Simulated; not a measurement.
# Cu4S6Sn2Rh, PBE +U: a self-consistent calculation at fixed positions

Program: an electronic-structure code (development build), plane waves with its own PAW datasets. The cell is a crystal's, with a point defect. It was generated, and needn't be a real material.

## Input

Lengths are in Å, energies in eV and positions fractional. Keys for the starting density, mixing and convergence are left out.

```yaml
crystal:
  lattice:
    - [6.73454, -0.136123, -0.047465]
    - [3.485296, -6.087385, 0.114538]
    - [2.284733, 0.105424, -6.203262]
  atoms:
    - { symbol: Cu, position: [0.240503, 0.4964, 0.51111], spin: 1.0 }
    - { symbol: Cu, position: [0.777499, 0.495179, 0.994107], spin: 1.0 }
    - { symbol: Cu, position: [0.35954, 0.177492, 0.030987], spin: 1.0 }
    - { symbol: Cu, position: [0.553316, 0.828887, 0.546472], spin: 1.0 }
    - { symbol: S, position: [0.744481, 0.171076, 0.906549], spin: 0.0 }
    - { symbol: S, position: [0.958865, 0.853883, 0.368148], spin: 0.0 }
    - { symbol: S, position: [0.608106, 0.524622, 0.370934], spin: 0.0 }
    - { symbol: S, position: [0.121218, 0.478421, 0.892874], spin: 0.0 }
    - { symbol: S, position: [0.477718, 0.812471, 0.879969], spin: 0.0 }
    - { symbol: S, position: [0.266687, 0.175355, 0.402917], spin: 0.0 }
    - { symbol: Sn, position: [0.103015, 0.82577, 0.978072], spin: 0.0 }
    - { symbol: Sn, position: [0.910682, 0.162813, 0.524134], spin: 0.0 }
    - { symbol: Rh, position: [0.83456, 0.810528, 0.732021], spin: 1.0 }
kpoints:
  mp_grid: { grid: [4, 3, 3], shift: [0.5, 0.0, 0.0] }
magnetization:
  spin_polarized: true
scf:
  occupations: { method: fermi_dirac }
  lower_state_search: "off"
hamiltonian:
  pseudopotentials: { kind: paw }
  xc: pbe
  hubbard:
    projectors: all-electron-ortho-atomic
    sites: [{ species: Cu, l: d, u_eff: 2.48 }]
total_charge: -2
basis:
  ecutwfc: 420
```

## Result

- Free energy: -50343.8367 eV per cell, -3872.6028 eV per atom (its zero depends on the PAW datasets)
- Energy extrapolated to zero smearing: -50343.7772 eV per cell
- Valence electrons: 159
- k-points at the start of the run: 18
- Spin: collinear, with every site's spin moment under 0.01 μB

Electrons near each atom are the smooth valence density's integral over a sphere (radii in Å: Cu 1.40, S 1.32, Sn 1.40, Rh 1.40). The spheres may overlap, only waves up to 11 Å⁻¹ are summed, and the values aren't ionic charges.

| Atom | Electrons |
|---|---|
| Cu 1 | 18.67 |
| Cu 2 | 18.89 |
| Cu 3 | 18.74 |
| Cu 4 | 18.86 |
| S 5 | 5.55 |
| S 6 | 5.71 |
| S 7 | 5.41 |
| S 8 | 5.72 |
| S 9 | 5.90 |
| S 10 | 5.56 |
| Sn 11 | 12.53 |
| Sn 12 | 12.57 |
| Rh 13 | 16.78 |

Long-wave Fourier components of the smooth valence density, as its integral over the cell times exp(-iG·r), in electrons:

| h k l | d, Å | Re | Im |
|---|---|---|---|
| 0 0 1 | 6.182 | -0.46 | 21.2 |
| 0 1 0 | 6.011 | -2.33 | 13.0 |
| 1 1 0 | 5.705 | -22.4 | 3.70 |
| 1 0 0 | 5.458 | 1.82 | 4.12 |
| 1 1 1 | 4.999 | -12.3 | -17.5 |
| 1 0 1 | 4.982 | -11.1 | 9.39 |
| 0 1 -1 | 4.416 | 16.6 | -17.8 |
| 0 1 1 | 4.210 | -21.1 | -7.38 |
| 1 1 -1 | 3.682 | 2.59 | -2.02 |
| 1 0 -1 | 3.554 | 17.8 | -1.11 |
| 1 2 0 | 3.466 | -4.33 | -0.56 |
| 2 1 1 | 3.320 | 0.46 | -12.3 |
| 1 -1 0 | 3.301 | 11.5 | 1.16 |
| 1 2 1 | 3.243 | 22.6 | 66.3 |

This state isn't known to be the ground state.
